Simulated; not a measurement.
# WC, a composed functional: a self-consistent calculation at fixed positions

Program: an electronic-structure code (development build), plane waves with its own PAW datasets. The cell matches entry 2102295 of the Crystallography Open Database, at 1.010 times its volume per atom.

## Input

Lengths are in Å, energies in eV and positions fractional. Keys for the starting density, mixing and convergence are left out.

```yaml
crystal:
  lattice:
    - [2.907976, 0.0, 0.0]
    - [-1.453988, 2.518383, 0.0]
    - [0.0, 0.0, 2.838146]
  atoms:
    - { symbol: W, position: [0.0, 0.0, 0.0] }
    - { symbol: C, position: [0.66667, 0.33333, 0.5] }
kpoints:
  mp_grid: { grid: [5, 5, 4], shift: [0, 0, 0] }
magnetization:
  spin_polarized: false
scf:
  occupations: { method: fermi_dirac }
hamiltonian:
  pseudopotentials: { kind: paw }
  xc: { exchange: pbesol, correlation: pbesol, exx: { coeff: 0.225 } }
basis:
  ecutwfc: 420
```

## Result

The hybrid ran on the mesh above. Its free energy and density were then corrected to a 7×7×6 mesh, by adding the change that a PBEsol run showed between the two meshes.

- Free energy: -10535.6394 eV per cell, -5267.8197 eV per atom (its zero depends on the PAW datasets)
- Valence electrons: 18
- k-points at the start of the run: 15
- Spin: not polarised

Electrons near each atom are the smooth valence density's integral over a sphere (radii in Å: W 1.40, C 1.06). The spheres may overlap, only waves up to 11 Å⁻¹ are summed, and the values aren't ionic charges.

| Atom | Electrons |
|---|---|
| W 1 | 12.97 |
| C 2 | 4.09 |

Long-wave Fourier components of the smooth valence density, as its integral over the cell times exp(-iG·r), in electrons:

| h k l | d, Å | Re | Im |
|---|---|---|---|
| 0 0 1 | 2.838 | 4.60 | 0.00 |
| 0 1 0 | 2.518 | 4.82 | -1.61 |
| 1 0 0 | 2.518 | 4.82 | 1.61 |
| 1 -1 0 | 2.518 | 4.82 | -1.61 |
| 0 1 1 | 1.884 | 3.88 | 0.91 |
| 0 1 -1 | 1.884 | 3.88 | 0.91 |
| 1 0 1 | 1.884 | 3.88 | -0.91 |
| 1 0 -1 | 1.884 | 3.88 | -0.91 |
| 1 -1 1 | 1.884 | 3.88 | 0.91 |
| 1 -1 -1 | 1.884 | 3.88 | 0.91 |
| 1 1 0 | 1.454 | 2.03 | 0.00 |
| 1 -2 0 | 1.454 | 2.03 | 0.00 |
| 2 -1 0 | 1.454 | 2.03 | 0.00 |
| 0 0 2 | 1.419 | 1.84 | 0.00 |

This state isn't known to be the ground state.
